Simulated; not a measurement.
# CaZrO3, r2SCAN: a self-consistent calculation at fixed positions

Program: an electronic-structure code (development build), plane waves with its own PAW datasets. The cell is strained, with displaced atoms. It was generated, and needn't be a real material.

## Input

Lengths are in Å, energies in eV and positions fractional. Keys for the starting density, mixing and convergence are left out.

```yaml
crystal:
  lattice:
    - [4.13765, 0.061182, 0.035835]
    - [0.061182, 4.030138, 0.008576]
    - [0.035835, 0.008576, 4.027018]
  atoms:
    - { symbol: Ca, position: [0.956276, 0.014538, 0.060448] }
    - { symbol: Zr, position: [0.513055, 0.479663, 0.562768] }
    - { symbol: O, position: [0.509168, 0.476899, 0.085367] }
    - { symbol: O, position: [0.062078, 0.487386, 0.516921] }
    - { symbol: O, position: [0.51158, 0.020711, 0.479912] }
kpoints:
  mp_grid: { grid: [4, 5, 5], shift: [0.0, 0.5, 0.0] }
magnetization:
  spin_polarized: false
scf:
  occupations: { method: fermi_dirac }
  lower_state_search: "off"
hamiltonian:
  pseudopotentials: { kind: paw }
  xc: r2scan
basis:
  ecutwfc: 500
```

## Result

- Free energy: -7730.2936 eV per cell, -1546.0587 eV per atom (its zero depends on the PAW datasets)
- Energy extrapolated to zero smearing: -7730.2936 eV per cell
- Valence electrons: 40
- k-points at the start of the run: 51
- Spin: not polarised

Electrons near each atom are the smooth valence density's integral over a sphere (radii in Å: Ca 1.40, Zr 1.40, O 0.95). The spheres may overlap, only waves up to 11 Å⁻¹ are summed, and the values aren't ionic charges.

| Atom | Electrons |
|---|---|
| Ca 1 | 8.29 |
| Zr 2 | 11.08 |
| O 3 | 5.83 |
| O 4 | 5.81 |
| O 5 | 5.83 |

Long-wave Fourier components of the smooth valence density, as the integral over the cell of the density times exp(-iG·r), in electrons:

| h k l | d, Å | Re | Im |
|---|---|---|---|
| 1 0 0 | 4.136 | -6.89 | 1.22 |
| 0 1 0 | 4.029 | -6.13 | -3.49 |
| 0 0 1 | 4.027 | -6.73 | -2.41 |
| 1 1 0 | 2.930 | 6.88 | 3.97 |
| 1 0 1 | 2.911 | 7.27 | 1.73 |
| 1 0 -1 | 2.860 | 5.65 | 3.33 |
| 0 1 1 | 2.853 | 5.99 | -2.34 |
| 1 -1 0 | 2.844 | 6.35 | 1.63 |
| 0 1 -1 | 2.842 | 6.49 | 3.46 |
| 1 1 1 | 2.386 | 11.0 | -2.90 |
| 1 1 -1 | 2.352 | 10.1 | 0.73 |
| 1 -1 1 | 2.333 | 10.4 | -1.49 |
| 1 -1 -1 | 2.313 | 9.67 | 1.81 |
| 2 0 0 | 2.068 | 15.3 | -1.78 |

This state isn't known to be the ground state.
